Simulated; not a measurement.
# Li2PbAsS4, r2SCAN: a self-consistent calculation at fixed positions

Program: an electronic-structure code (development build), plane waves with its own PAW datasets. The cell is a known structure type with other elements put in, at an estimated volume. It was generated, and needn't be a real material.

## Input

Lengths are in Å, energies in eV and positions fractional. Keys for the starting density, mixing and convergence are left out.

```yaml
crystal:
  lattice:
    - [-3.24643, 3.24643, 3.885236]
    - [3.24643, -3.24643, 3.885236]
    - [3.24643, 3.24643, -3.885236]
  atoms:
    - { symbol: Li, position: [0.75, 0.25, 0.5] }
    - { symbol: Li, position: [0.25, 0.75, 0.5] }
    - { symbol: Pb, position: [0.5, 0.5, 0.0] }
    - { symbol: As, position: [0.0, 0.0, 0.0] }
    - { symbol: S, position: [0.34781, 0.34781, 0.38182] }
    - { symbol: S, position: [0.65219, 0.03401, 0.0] }
    - { symbol: S, position: [0.96599, 0.96599, 0.61818] }
    - { symbol: S, position: [0.03401, 0.65219, 0.0] }
kpoints:
  mp_grid: { grid: [4, 4, 4], shift: [0.5, 0.5, 0.5] }
magnetization:
  spin_polarized: false
scf:
  occupations: { method: fermi_dirac }
  lower_state_search: "off"
hamiltonian:
  pseudopotentials: { kind: paw }
  xc: r2scan
basis:
  ecutwfc: 500
```

## Result

- Free energy: -20823.9324 eV per cell, -2602.9916 eV per atom (its zero depends on the PAW datasets)
- Energy extrapolated to zero smearing: -20823.8877 eV per cell
- Valence electrons: 59
- k-points at the start of the run: 11
- Spin: not polarised

Electrons near each atom are the smooth valence density's integral over a sphere (radii in Å: Li 1.40, Pb 1.40, As 1.40, S 1.32). The spheres may overlap, only waves up to 11 Å⁻¹ are summed, and the values aren't ionic charges.

| Atom | Electrons |
|---|---|
| Li 1 | 2.79 |
| Li 2 | 2.79 |
| Pb 3 | 11.80 |
| As 4 | 14.84 |
| S 5 | 5.47 |
| S 6 | 5.47 |
| S 7 | 5.47 |
| S 8 | 5.47 |

Long-wave Fourier components of the smooth valence density, as its integral over the cell times exp(-iG·r), in electrons:

| h k l | d, Å | Re | Im |
|---|---|---|---|
| 0 1 0 | 4.982 | 5.44 | 0.00 |
| 0 1 -1 | 4.982 | 5.44 | 0.00 |
| 1 0 0 | 4.982 | 5.44 | 0.00 |
| 1 0 -1 | 4.982 | 5.44 | 0.00 |
| 0 0 1 | 4.591 | 20.2 | 0.00 |
| 1 -1 0 | 4.591 | 20.2 | 0.00 |
| 1 1 -1 | 3.885 | 10.6 | 0.00 |
| 1 -1 1 | 3.246 | 13.4 | 0.00 |
| 1 -1 -1 | 3.246 | 13.4 | 0.00 |
| 0 2 -1 | 2.966 | 20.4 | -8.36 |
| 1 1 0 | 2.966 | 20.4 | 8.36 |
| 1 1 -2 | 2.966 | 20.4 | 8.36 |
| 2 0 -1 | 2.966 | 20.4 | -8.36 |
| 0 1 1 | 2.720 | 1.26 | 4.72 |

This state isn't known to be the ground state.
